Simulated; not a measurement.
# Cu2Pd4S8, PBE: a self-consistent calculation at fixed positions

Program: an electronic-structure code (development build), plane waves with its own PAW datasets. The cell is a known structure type with other elements put in, then strained and with its atoms displaced. It was generated, and needn't be a real material.

## Input

Lengths are in Å, energies in eV and positions fractional. Keys for the starting density, mixing and convergence are left out.

```yaml
crystal:
  lattice:
    - [0.071706, 4.938102, 5.164031]
    - [5.064541, 0.050648, 5.18509]
    - [4.927018, 4.821637, 0.18817]
  atoms:
    - { symbol: Cu, position: [0.99242, 0.981204, 0.019899] }
    - { symbol: Cu, position: [0.21857, 0.277499, 0.244611] }
    - { symbol: Pd, position: [0.639585, 0.60853, 0.622753] }
    - { symbol: Pd, position: [0.123543, 0.624764, 0.601586] }
    - { symbol: Pd, position: [0.594669, 0.626921, 0.127576] }
    - { symbol: Pd, position: [0.616982, 0.13075, 0.616222] }
    - { symbol: S, position: [0.369736, 0.394868, 0.39789] }
    - { symbol: S, position: [0.380781, 0.853591, 0.896713] }
    - { symbol: S, position: [0.367671, 0.408545, 0.863544] }
    - { symbol: S, position: [0.865523, 0.379753, 0.890209] }
    - { symbol: S, position: [0.821897, 0.405722, 0.383462] }
    - { symbol: S, position: [0.872899, 0.832656, 0.88695] }
    - { symbol: S, position: [0.40073, 0.811462, 0.425388] }
    - { symbol: S, position: [0.86451, 0.837701, 0.427446] }
kpoints:
  mp_grid: { grid: [3, 3, 3], shift: [0.0, 0.0, 0.0] }
magnetization:
  spin_polarized: false
scf:
  occupations: { method: fermi_dirac }
  lower_state_search: "off"
hamiltonian:
  pseudopotentials: { kind: paw }
  xc: pbe
basis:
  ecutwfc: 420
```

## Result

- Free energy: -48358.9371 eV per cell, -3454.2098 eV per atom (its zero depends on the PAW datasets)
- Energy extrapolated to zero smearing: -48358.8183 eV per cell
- Valence electrons: 158
- k-points at the start of the run: 14
- Spin: not polarised

Electrons near each atom are the smooth valence density's integral over a sphere (radii in Å: Cu 1.40, Pd 1.40, S 1.32). The spheres may overlap, only waves up to 11 Å⁻¹ are summed, and the values aren't ionic charges.

| Atom | Electrons |
|---|---|
| Cu 1 | 18.74 |
| Cu 2 | 18.61 |
| Pd 3 | 17.87 |
| Pd 4 | 17.83 |
| Pd 5 | 17.77 |
| Pd 6 | 17.39 |
| S 7 | 5.66 |
| S 8 | 5.51 |
| S 9 | 5.42 |
| S 10 | 5.38 |
| S 11 | 5.56 |
| S 12 | 5.30 |
| S 13 | 5.53 |
| S 14 | 5.66 |

Long-wave Fourier components of the smooth valence density, as its integral over the cell times exp(-iG·r), in electrons:

| h k l | d, Å | Re | Im |
|---|---|---|---|
| 1 1 1 | 5.844 | -3.20 | -9.54 |
| 0 1 0 | 5.768 | -14.9 | 10.6 |
| 1 0 0 | 5.741 | -4.78 | 5.98 |
| 0 0 1 | 5.561 | -8.23 | 2.20 |
| 1 1 0 | 5.075 | 3.10 | 2.44 |
| 0 1 1 | 4.956 | 4.50 | 2.27 |
| 1 0 1 | 4.852 | -1.37 | -5.62 |
| 1 2 1 | 3.623 | 31.2 | 1.19 |
| 2 1 1 | 3.568 | 30.2 | 8.06 |
| 1 -1 0 | 3.493 | 29.9 | 3.73 |
| 1 0 -1 | 3.474 | 31.1 | 2.00 |
| 0 1 -1 | 3.449 | 30.8 | -0.67 |
| 1 1 2 | 3.442 | 30.2 | 2.96 |
| 2 2 1 | 3.103 | 32.2 | -28.9 |

This state isn't known to be the ground state.
